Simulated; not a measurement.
# As, r2SCAN: a self-consistent calculation at fixed positions

Program: an electronic-structure code (development build), plane waves with its own PAW datasets. The system is an isolated atom, molecule or cluster in a periodic box.

## Input

Lengths are in Å, energies in eV and positions fractional. Keys for the starting density, mixing and convergence are left out.

```yaml
crystal:
  lattice:
    - [11.812097, 0.0, 0.0]
    - [0.0, 8.82767, 0.0]
    - [0.0, 0.0, 9.088671]
  atoms:
    - { symbol: As, position: [0.473602, 0.770334, 0.22384] }
kpoints:
  mp_grid: { grid: [1, 1, 1], shift: [0.0, 0.0, 0.0] }
magnetization:
  spin_polarized: false
scf:
  occupations: { method: fermi_dirac }
  lower_state_search: "off"
hamiltonian:
  pseudopotentials: { kind: paw }
  xc: r2scan
basis:
  ecutwfc: 500
```

## Result

- Free energy: -4859.8376 eV per cell, -4859.8376 eV per atom (its zero depends on the PAW datasets)
- Energy extrapolated to zero smearing: -4859.6296 eV per cell
- Valence electrons: 15
- k-points at the start of the run: 1
- Spin: not polarised

Electrons near each atom are the smooth valence density's integral over a sphere (radii in Å: As 1.40). The spheres may overlap, only waves up to 11 Å⁻¹ are summed, and the values aren't ionic charges.

| Atom | Electrons |
|---|---|
| As 1 | 13.43 |

Long-wave Fourier components of the smooth valence density, as its integral over the cell times exp(-iG·r), in electrons:

| h k l | d, Å | Re | Im |
|---|---|---|---|
| 1 0 0 | 11.812 | -14.3 | -2.39 |
| 0 0 1 | 9.089 | 2.32 | -14.0 |
| 0 1 0 | 8.828 | 1.80 | 14.0 |
| 1 0 1 | 7.203 | -4.45 | 13.0 |
| 1 0 -1 | 7.203 | 0.02 | -13.7 |
| 1 1 0 | 7.071 | 0.52 | -13.7 |
| 1 -1 0 | 7.071 | -3.96 | 13.1 |
| 0 1 1 | 6.332 | 13.4 | 0.49 |
| 0 1 -1 | 6.332 | -12.8 | 3.86 |
| 2 0 0 | 5.906 | 12.5 | 4.30 |
| 1 1 1 | 5.581 | -12.7 | -2.62 |
| 1 1 -1 | 5.581 | 12.9 | -1.64 |
| 1 -1 1 | 5.581 | 11.7 | 5.75 |
| 1 -1 -1 | 5.581 | -12.9 | -1.68 |

This state isn't known to be the ground state.
